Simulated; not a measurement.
# IrSn2, PBE: a self-consistent calculation at fixed positions

Program: an electronic-structure code (development build), plane waves with its own PAW datasets. The cell is disordered. It was generated, and needn't be a real material.

## Input

Lengths are in Å, energies in eV and positions fractional. Keys for the starting density, mixing and convergence are left out.

```yaml
crystal:
  lattice:
    - [4.192402, 0.145777, 0.692785]
    - [0.246433, 3.954044, 0.166505]
    - [-0.60094, -0.23175, 3.846432]
  atoms:
    - { symbol: Ir, position: [0.375819, 0.566939, 0.363416] }
    - { symbol: Sn, position: [0.170408, 0.205185, 0.898877] }
    - { symbol: Sn, position: [0.810158, 0.791572, 0.691136] }
kpoints:
  mp_grid: { grid: [4, 5, 5], shift: [0.5, 0.0, 0.5] }
magnetization:
  spin_polarized: false
scf:
  occupations: { method: fermi_dirac }
  lower_state_search: "off"
hamiltonian:
  pseudopotentials: { kind: paw }
  xc: pbe
basis:
  ecutwfc: 420
```

## Result

- Free energy: -23981.5781 eV per cell, -7993.8594 eV per atom (its zero depends on the PAW datasets)
- Energy extrapolated to zero smearing: -23981.5511 eV per cell
- Valence electrons: 45
- k-points at the start of the run: 50
- Spin: not polarised

Electrons near each atom are the smooth valence density's integral over a sphere (radii in Å: Ir 1.40, Sn 1.40). The spheres may overlap, only waves up to 11 Å⁻¹ are summed, and the values aren't ionic charges.

| Atom | Electrons |
|---|---|
| Ir 1 | 16.04 |
| Sn 2 | 12.53 |
| Sn 3 | 12.53 |

Long-wave Fourier components of the smooth valence density, as its integral over the cell times exp(-iG·r), in electrons:

| h k l | d, Å | Re | Im |
|---|---|---|---|
| 1 0 0 | 4.229 | -0.42 | -8.56 |
| 0 1 0 | 3.943 | -6.01 | 5.08 |
| 0 0 1 | 3.898 | -3.72 | 5.68 |
| 1 1 0 | 3.044 | -2.92 | 2.72 |
| 1 0 1 | 2.880 | -1.36 | 6.36 |
| 1 0 -1 | 2.853 | 14.2 | -13.7 |
| 0 1 -1 | 2.812 | 6.29 | -20.7 |
| 1 -1 0 | 2.747 | 18.1 | 9.22 |
| 0 1 1 | 2.734 | 6.71 | -1.54 |
| 1 1 -1 | 2.417 | -7.68 | 6.15 |
| 1 1 1 | 2.382 | -5.26 | -19.5 |
| 1 -1 1 | 2.273 | 5.75 | 4.47 |
| 1 -1 -1 | 2.219 | -3.61 | -9.99 |
| 2 0 0 | 2.115 | -7.01 | 5.33 |

This state isn't known to be the ground state.
